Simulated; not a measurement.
# N4Be4Ca2, PBE: a self-consistent calculation at fixed positions

Program: an electronic-structure code (development build), plane waves with its own PAW datasets. The cell is strained, with displaced atoms. It was generated, and needn't be a real material.

## Input

Lengths are in Å, energies in eV and positions fractional. Keys for the starting density, mixing and convergence are left out.

```yaml
crystal:
  lattice:
    - [-2.802623, 2.861969, 3.442826]
    - [2.829806, -2.878133, 3.477867]
    - [2.842911, 2.918421, -3.455893]
  atoms:
    - { symbol: "N", position: [0.326582, 0.82566, 0.160323] }
    - { symbol: "N", position: [0.825459, 0.667844, 0.495496] }
    - { symbol: "N", position: [0.664901, 0.167757, 0.839436] }
    - { symbol: "N", position: [0.164926, 0.332576, 0.498475] }
    - { symbol: Be, position: [0.875735, 0.370462, 0.255806] }
    - { symbol: Be, position: [0.384986, 0.121438, 0.500711] }
    - { symbol: Be, position: [0.122511, 0.623355, 0.742705] }
    - { symbol: Be, position: [0.619465, 0.874392, 0.487681] }
    - { symbol: Ca, position: [0.250751, 0.247084, 0.002948] }
    - { symbol: Ca, position: [0.750544, 0.751822, 0.003222] }
kpoints:
  mp_grid: { grid: [4, 4, 5], shift: [0.0, 0.0, 0.5] }
magnetization:
  spin_polarized: false
scf:
  occupations: { method: fermi_dirac }
  lower_state_search: "off"
hamiltonian:
  pseudopotentials: { kind: paw }
  xc: pbe
basis:
  ecutwfc: 420
```

## Result

- Free energy: -5551.2523 eV per cell, -555.1252 eV per atom (its zero depends on the PAW datasets)
- Energy extrapolated to zero smearing: -5551.2523 eV per cell
- Valence electrons: 48
- k-points at the start of the run: 42
- Spin: not polarised

Electrons near each atom are the smooth valence density's integral over a sphere (radii in Å: N 1.02, Be 1.31, Ca 1.40). The spheres may overlap, only waves up to 11 Å⁻¹ are summed, and the values aren't ionic charges.

| Atom | Electrons |
|---|---|
| N 1 | 5.00 |
| N 2 | 4.99 |
| N 3 | 4.97 |
| N 4 | 5.00 |
| Be 5 | 3.53 |
| Be 6 | 3.44 |
| Be 7 | 3.46 |
| Be 8 | 3.52 |
| Ca 9 | 8.48 |
| Ca 10 | 8.48 |

Long-wave Fourier components of the smooth valence density, as the integral over the cell of the density times exp(-iG·r), in electrons:

| h k l | d, Å | Re | Im |
|---|---|---|---|
| 0 1 -1 | 4.446 | 0.18 | -0.13 |
| 1 0 0 | 4.426 | -0.09 | 0.05 |
| 0 1 0 | 4.404 | 0.07 | 0.09 |
| 1 0 -1 | 4.370 | -0.17 | -0.01 |
| 0 0 1 | 4.077 | 7.95 | -0.50 |
| 1 -1 0 | 4.020 | 7.78 | 0.02 |
| 1 1 -1 | 3.460 | 6.27 | 0.19 |
| 1 -1 1 | 2.890 | 3.83 | -0.51 |
| 1 -1 -1 | 2.836 | 3.64 | 0.04 |
| 1 1 0 | 2.641 | -13.8 | -0.04 |
| 1 1 -2 | 2.635 | -13.8 | -0.11 |
| 0 2 -1 | 2.634 | -13.8 | -0.61 |
| 2 0 -1 | 2.611 | -13.7 | -0.29 |
| 0 1 -2 | 2.426 | -7.51 | -0.01 |

This state isn't known to be the ground state.
